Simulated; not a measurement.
# TlCd2V2, a composed functional: a self-consistent calculation at fixed positions

Program: an electronic-structure code (development build), plane waves with its own PAW datasets. The cell is a known structure type with other elements put in, at an estimated volume. It was generated, and needn't be a real material.

## Input

Lengths are in Å, energies in eV and positions fractional. Keys for the starting density, mixing and convergence are left out.

```yaml
crystal:
  lattice:
    - [0.0, 3.846783, 0.0]
    - [3.846783, 0.0, 0.0]
    - [1.923392, 1.923392, -6.747031]
  atoms:
    - { symbol: Tl, position: [0.0, 0.0, 0.0] }
    - { symbol: Cd, position: [0.3537, 0.3537, 0.2926] }
    - { symbol: Cd, position: [0.6463, 0.6463, 0.7074] }
    - { symbol: V, position: [0.75, 0.25, 0.5], spin: 2.0 }
    - { symbol: V, position: [0.25, 0.75, 0.5], spin: -2.0 }
kpoints:
  mp_grid: { grid: [5, 5, 3], shift: [0, 0, 0] }
magnetization:
  spin_polarized: true
scf:
  occupations: { method: fermi_dirac }
hamiltonian:
  pseudopotentials: { kind: paw }
  xc:
    exchange: pbe
    correlation: pbe
    exx: { coeff: 0.214, omega: 0.186 }
basis:
  ecutwfc: 420
```

## Result

- Free energy: -33778.2922 eV per cell, -6755.6584 eV per atom (its zero depends on the PAW datasets)
- Energy extrapolated to zero smearing: -33778.2525 eV per cell
- Valence electrons: 79
- k-points at the start of the run: 24
- Spin: collinear
- Total spin moment of the cell: about 0.0 μB

Electrons near each atom are the smooth valence density's integral over a sphere (radii in Å: Tl 1.40, Cd 1.40, V 1.40). The spheres may overlap, only waves up to 11 Å⁻¹ are summed, and the values aren't ionic charges. The spin moments are the program's own, from other spheres that don't overlap.

| Atom | Electrons | Spin moment, μB |
|---|---|---|
| Tl 1 | 11.23 | 0.00 |
| Cd 2 | 19.28 | 0.00 |
| Cd 3 | 19.28 | 0.00 |
| V 4 | 12.70 | 2.23 |
| V 5 | 12.70 | -2.23 |

Long-wave Fourier components of the smooth valence density, as its integral over the cell times exp(-iG·r), in electrons:

| h k l | d, Å | Re | Im |
|---|---|---|---|
| 0 0 1 | 6.747 | -21.9 | 0.00 |
| 0 1 0 | 3.699 | -9.93 | 0.00 |
| 0 1 1 | 3.699 | -9.93 | 0.00 |
| 1 0 0 | 3.699 | -9.93 | 0.00 |
| 1 0 1 | 3.699 | -9.93 | 0.00 |
| 0 0 2 | 3.373 | 1.12 | 0.00 |
| 0 1 -1 | 2.924 | 31.2 | 0.00 |
| 1 0 -1 | 2.924 | 31.2 | 0.00 |
| 0 1 2 | 2.924 | 31.2 | 0.00 |
| 1 0 2 | 2.924 | 31.2 | 0.00 |
| 1 1 1 | 2.720 | 15.7 | 0.00 |
| 1 -1 0 | 2.720 | 15.7 | 0.00 |
| 1 1 0 | 2.523 | 13.9 | 0.00 |
| 1 1 2 | 2.523 | 13.9 | 0.00 |

This state isn't known to be the ground state.
